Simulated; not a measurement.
# F30Cd5Pt5, a composed functional: a self-consistent calculation at fixed positions

Program: an electronic-structure code (development build), plane waves with its own PAW datasets. The cell is a slab in vacuum. It was generated, and needn't be a real material.

## Input

Lengths are in Å, energies in eV and positions fractional. Keys for the starting density, mixing and convergence are left out.

```yaml
crystal:
  lattice:
    - [5.265324, 0.0, 0.0]
    - [0.065364, 5.925281, 0.0]
    - [0.0, 0.0, 34.80223791]
  atoms:
    - { symbol: F, position: [0.326041, 0.6041, 0.27989151] }
    - { symbol: F, position: [0.829225, 0.218762, 0.38795937] }
    - { symbol: F, position: [0.328555, 0.828744, 0.49720488] }
    - { symbol: F, position: [0.833769, 0.442962, 0.60709287] }
    - { symbol: F, position: [0.326263, 0.061947, 0.71645246] }
    - { symbol: F, position: [0.805845, 0.462324, 0.32307407] }
    - { symbol: F, position: [0.302704, 0.07096, 0.42943363] }
    - { symbol: F, position: [0.795895, 0.681109, 0.53928035] }
    - { symbol: F, position: [0.297039, 0.295056, 0.64853936] }
    - { symbol: F, position: [0.805266, 0.906688, 0.75576283] }
    - { symbol: F, position: [0.841755, 0.72199, 0.24933579] }
    - { symbol: F, position: [0.334382, 0.327774, 0.35765509] }
    - { symbol: F, position: [0.843204, 0.934412, 0.46524785] }
    - { symbol: F, position: [0.340837, 0.555388, 0.57583837] }
    - { symbol: F, position: [0.83568, 0.165606, 0.68376138] }
    - { symbol: F, position: [0.992988, 0.160116, 0.24423717] }
    - { symbol: F, position: [0.48424, 0.763562, 0.35415068] }
    - { symbol: F, position: [0.987051, 0.38381, 0.4637362] }
    - { symbol: F, position: [0.485541, 0.993262, 0.57111729] }
    - { symbol: F, position: [0.994193, 0.60881, 0.67954392] }
    - { symbol: F, position: [0.00047, 0.9148, 0.31316279] }
    - { symbol: F, position: [0.497022, 0.527755, 0.42104376] }
    - { symbol: F, position: [0.001427, 0.145961, 0.53006409] }
    - { symbol: F, position: [0.519593, 0.762398, 0.64026658] }
    - { symbol: F, position: [0.018664, 0.369575, 0.74745177] }
    - { symbol: F, position: [0.472354, 0.055411, 0.27608236] }
    - { symbol: F, position: [0.962769, 0.658956, 0.38354301] }
    - { symbol: F, position: [0.469124, 0.271821, 0.49561592] }
    - { symbol: F, position: [0.961012, 0.889073, 0.60428499] }
    - { symbol: F, position: [0.480172, 0.497889, 0.71312894] }
    - { symbol: Cd, position: [0.649595, 0.375286, 0.26404247] }
    - { symbol: Cd, position: [0.151863, 0.993677, 0.37063546] }
    - { symbol: Cd, position: [0.651941, 0.60691, 0.48009037] }
    - { symbol: Cd, position: [0.162534, 0.213824, 0.58923155] }
    - { symbol: Cd, position: [0.658129, 0.835626, 0.69989188] }
    - { symbol: Pt, position: [0.154437, 0.885054, 0.26276349] }
    - { symbol: Pt, position: [0.659987, 0.481918, 0.3720743] }
    - { symbol: Pt, position: [0.160347, 0.102267, 0.48123199] }
    - { symbol: Pt, position: [0.660876, 0.723926, 0.58980048] }
    - { symbol: Pt, position: [0.157461, 0.332499, 0.69911204] }
kpoints:
  mp_grid: { grid: [4, 3, 1], shift: [0.5, 0.5, 0.0] }
magnetization:
  spin_polarized: false
scf:
  occupations: { method: fermi_dirac }
  lower_state_search: "off"
hamiltonian:
  pseudopotentials: { kind: paw }
  xc: { exchange: r2scan, correlation: pbe }
efield:
  axis: 3
  dipole_correction: true
basis:
  ecutwfc: 500
```

## Result

- Free energy: -128291.1259 eV per cell, -3207.2781 eV per atom (its zero depends on the PAW datasets)
- Energy extrapolated to zero smearing: -128290.9259 eV per cell
- Valence electrons: 400
- k-points at the start of the run: 6
- Spin: not polarised

Electrons near each atom are the smooth valence density's integral over a sphere (radii in Å: F 0.96, Cd 1.40, Pt 1.40). The spheres may overlap, only waves up to 11 Å⁻¹ are summed, and the values aren't ionic charges.

| Atom | Electrons |
|---|---|
| F 1 | 6.74 |
| F 2 | 6.80 |
| F 3 | 6.77 |
| F 4 | 6.73 |
| F 5 | 6.74 |
| F 6 | 6.80 |
| F 7 | 6.75 |
| F 8 | 6.78 |
| F 9 | 6.77 |
| F 10 | 6.56 |
| F 11 | 6.73 |
| F 12 | 6.72 |
| F 13 | 6.71 |
| F 14 | 6.71 |
| F 15 | 6.69 |
| F 16 | 6.76 |
| F 17 | 6.73 |
| F 18 | 6.73 |
| F 19 | 6.75 |
| F 20 | 6.73 |
| F 21 | 6.76 |
| F 22 | 6.76 |
| F 23 | 6.76 |
| F 24 | 6.76 |
| F 25 | 6.70 |
| F 26 | 6.73 |
| F 27 | 6.74 |
| F 28 | 6.72 |
| F 29 | 6.75 |
| F 30 | 6.69 |
| Cd 31 | 18.42 |
| Cd 32 | 18.49 |
| Cd 33 | 18.47 |
| Cd 34 | 18.46 |
| Cd 35 | 18.52 |
| Pt 36 | 17.21 |
| Pt 37 | 17.58 |
| Pt 38 | 17.34 |
| Pt 39 | 17.43 |
| Pt 40 | 17.42 |

Long-wave Fourier components of the smooth valence density, as its integral over the cell times exp(-iG·r), in electrons:

| h k l | d, Å | Re | Im |
|---|---|---|---|
| 0 0 1 | 34.802 | -232 | -14.7 |
| 0 0 2 | 17.401 | -33.7 | -3.29 |
| 0 0 3 | 11.601 | 75.2 | 14.3 |
| 0 0 4 | 8.701 | 33.8 | 8.46 |
| 0 0 5 | 6.960 | -42.2 | -14.0 |
| 0 1 0 | 5.925 | 1.44 | -1.18 |
| 0 1 1 | 5.841 | 3.26 | -0.17 |
| 0 1 -1 | 5.841 | -1.63 | 0.45 |
| 0 0 6 | 5.800 | -36.3 | -20.8 |
| 0 1 2 | 5.609 | 4.32 | -1.69 |
| 0 1 -2 | 5.609 | -1.82 | 2.95 |
| 0 1 3 | 5.277 | -24.2 | 6.23 |
| 0 1 -3 | 5.277 | 0.35 | -3.59 |
| 1 0 0 | 5.265 | 7.93 | 6.69 |

This state isn't known to be the ground state.
